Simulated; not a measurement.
# O4Si10B, PBE: a self-consistent calculation at fixed positions

Program: an electronic-structure code (development build), plane waves with its own PAW datasets. The cell is a crystal's, with a point defect. It was generated, and needn't be a real material.

## Input

Lengths are in Å, energies in eV and positions fractional. Keys for the starting density, mixing and convergence are left out.

```yaml
crystal:
  lattice:
    - [8.255815, -0.007786, -0.007803]
    - [-0.007786, 8.240543, -0.002002]
    - [-0.002343, -0.000601, 2.481163]
  atoms:
    - { symbol: O, position: [0.32001, 0.830391, 0.494499] }
    - { symbol: O, position: [0.188875, 0.314794, 0.489434] }
    - { symbol: O, position: [0.691265, 0.190677, 0.542317] }
    - { symbol: O, position: [0.826145, 0.684453, 0.499674] }
    - { symbol: Si, position: [0.294473, 0.554559, 0.040959] }
    - { symbol: Si, position: [0.446453, 0.282342, 0.962954] }
    - { symbol: Si, position: [0.714206, 0.436117, 0.982132] }
    - { symbol: Si, position: [0.558335, 0.710286, 0.032399] }
    - { symbol: Si, position: [0.797616, 0.934391, 0.975487] }
    - { symbol: Si, position: [0.913184, 0.197707, 0.000363] }
    - { symbol: Si, position: [0.215152, 0.051894, 0.01436] }
    - { symbol: Si, position: [0.079241, 0.797794, 0.002528] }
    - { symbol: Si, position: [0.495492, 0.004945, 0.961531] }
    - { symbol: Si, position: [0.995594, 0.485898, 0.014199] }
    - { symbol: B, position: [0.524422, 0.501305, 0.375168] }
kpoints:
  mp_grid: { grid: [2, 3, 7], shift: [0.0, 0.0, 0.0] }
magnetization:
  spin_polarized: false
scf:
  occupations: { method: fermi_dirac }
  lower_state_search: "off"
hamiltonian:
  pseudopotentials: { kind: paw }
  xc: pbe
total_charge: 1
basis:
  ecutwfc: 420
```

## Result

- Free energy: -8776.9380 eV per cell, -585.1292 eV per atom (its zero depends on the PAW datasets)
- Energy extrapolated to zero smearing: -8776.8286 eV per cell
- Valence electrons: 66
- k-points at the start of the run: 22
- Spin: not polarised

Electrons near each atom are the smooth valence density's integral over a sphere (radii in Å: O 0.95, Si 1.40, B 1.15). The spheres may overlap, only waves up to 11 Å⁻¹ are summed, and the values aren't ionic charges.

| Atom | Electrons |
|---|---|
| O 1 | 5.51 |
| O 2 | 5.45 |
| O 3 | 5.54 |
| O 4 | 5.46 |
| Si 5 | 3.52 |
| Si 6 | 3.62 |
| Si 7 | 3.89 |
| Si 8 | 3.69 |
| Si 9 | 3.37 |
| Si 10 | 3.50 |
| Si 11 | 3.44 |
| Si 12 | 3.35 |
| Si 13 | 3.61 |
| Si 14 | 3.43 |
| B 15 | 3.27 |

Long-wave Fourier components of the smooth valence density, as its integral over the cell times exp(-iG·r), in electrons:

| h k l | d, Å | Re | Im |
|---|---|---|---|
| 1 0 0 | 8.256 | -2.80 | 0.55 |
| 0 1 0 | 8.241 | -1.78 | -0.63 |
| 1 -1 0 | 5.838 | -2.34 | -1.43 |
| 1 1 0 | 5.827 | -0.85 | -0.82 |
| 2 0 0 | 4.128 | -9.50 | 1.22 |
| 0 2 0 | 4.120 | -8.26 | 1.14 |
| 2 -1 0 | 3.693 | 7.43 | -0.10 |
| 1 -2 0 | 3.689 | -12.1 | -0.74 |
| 2 1 0 | 3.688 | -11.4 | 2.24 |
| 1 2 0 | 3.684 | 8.72 | -1.04 |
| 2 -2 0 | 2.919 | 5.77 | 0.59 |
| 2 2 0 | 2.913 | 6.74 | -0.81 |
| 3 0 0 | 2.752 | -2.11 | 0.96 |
| 0 3 0 | 2.747 | -1.40 | 1.41 |

This state isn't known to be the ground state.
